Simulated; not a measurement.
# ThS2, PBE: a self-consistent calculation at fixed positions

Program: an electronic-structure code (development build), plane waves with its own PAW datasets. The cell is a crystal's, with a point defect. It was generated, and needn't be a real material.

## Input

Lengths are in Å, energies in eV and positions fractional. Keys for the starting density, mixing and convergence are left out.

```yaml
crystal:
  lattice:
    - [-2.736672, 0.005102, 2.747446]
    - [2.739668, -0.000773, 2.750441]
    - [-0.005875, 5.501242, 0.004329]
  atoms:
    - { symbol: Th, position: [0.486882, 0.479629, 0.00448] }
    - { symbol: S, position: [0.016673, 0.028286, 0.003963] }
    - { symbol: S, position: [0.498783, 0.462603, 0.509765] }
kpoints:
  mp_grid: { grid: [5, 5, 3], shift: [0.5, 0.0, 0.5] }
magnetization:
  spin_polarized: false
scf:
  occupations: { method: gaussian, width: 0.0366 }
  lower_state_search: "off"
hamiltonian:
  pseudopotentials: { kind: paw }
  xc: pbe
basis:
  ecutwfc: 420
```

## Result

- Free energy: -15041.8931 eV per cell, -5013.9644 eV per atom (its zero depends on the PAW datasets)
- Energy extrapolated to zero smearing: -15041.8923 eV per cell
- Valence electrons: 24
- k-points at the start of the run: 38
- Spin: not polarised

Electrons near each atom are the smooth valence density's integral over a sphere (radii in Å: Th 1.40, S 1.32). The spheres may overlap, only waves up to 11 Å⁻¹ are summed, and the values aren't ionic charges.

| Atom | Electrons |
|---|---|
| Th 1 | 8.65 |
| S 2 | 5.60 |
| S 3 | 5.27 |

Long-wave Fourier components of the smooth valence density, as its integral over the cell times exp(-iG·r), in electrons:

| h k l | d, Å | Re | Im |
|---|---|---|---|
| 0 0 1 | 5.501 | 7.93 | -0.04 |
| 0 1 0 | 3.882 | -5.73 | -2.34 |
| 1 0 0 | 3.878 | -5.77 | -0.93 |
| 1 0 1 | 3.174 | 1.49 | -0.81 |
| 0 1 -1 | 3.172 | 1.43 | -0.32 |
| 0 1 1 | 3.171 | 1.45 | -0.59 |
| 1 0 -1 | 3.166 | 1.52 | -0.53 |
| 0 0 2 | 2.751 | 7.73 | -0.58 |
| 1 1 0 | 2.749 | 7.55 | 0.53 |
| 1 -1 0 | 2.738 | 7.67 | -0.48 |
| 1 1 1 | 2.461 | 2.36 | -0.44 |
| 1 1 -1 | 2.458 | 2.41 | -0.43 |
| 1 -1 1 | 2.453 | 2.52 | 0.39 |
| 1 -1 -1 | 2.449 | 2.46 | 0.41 |

This state isn't known to be the ground state.
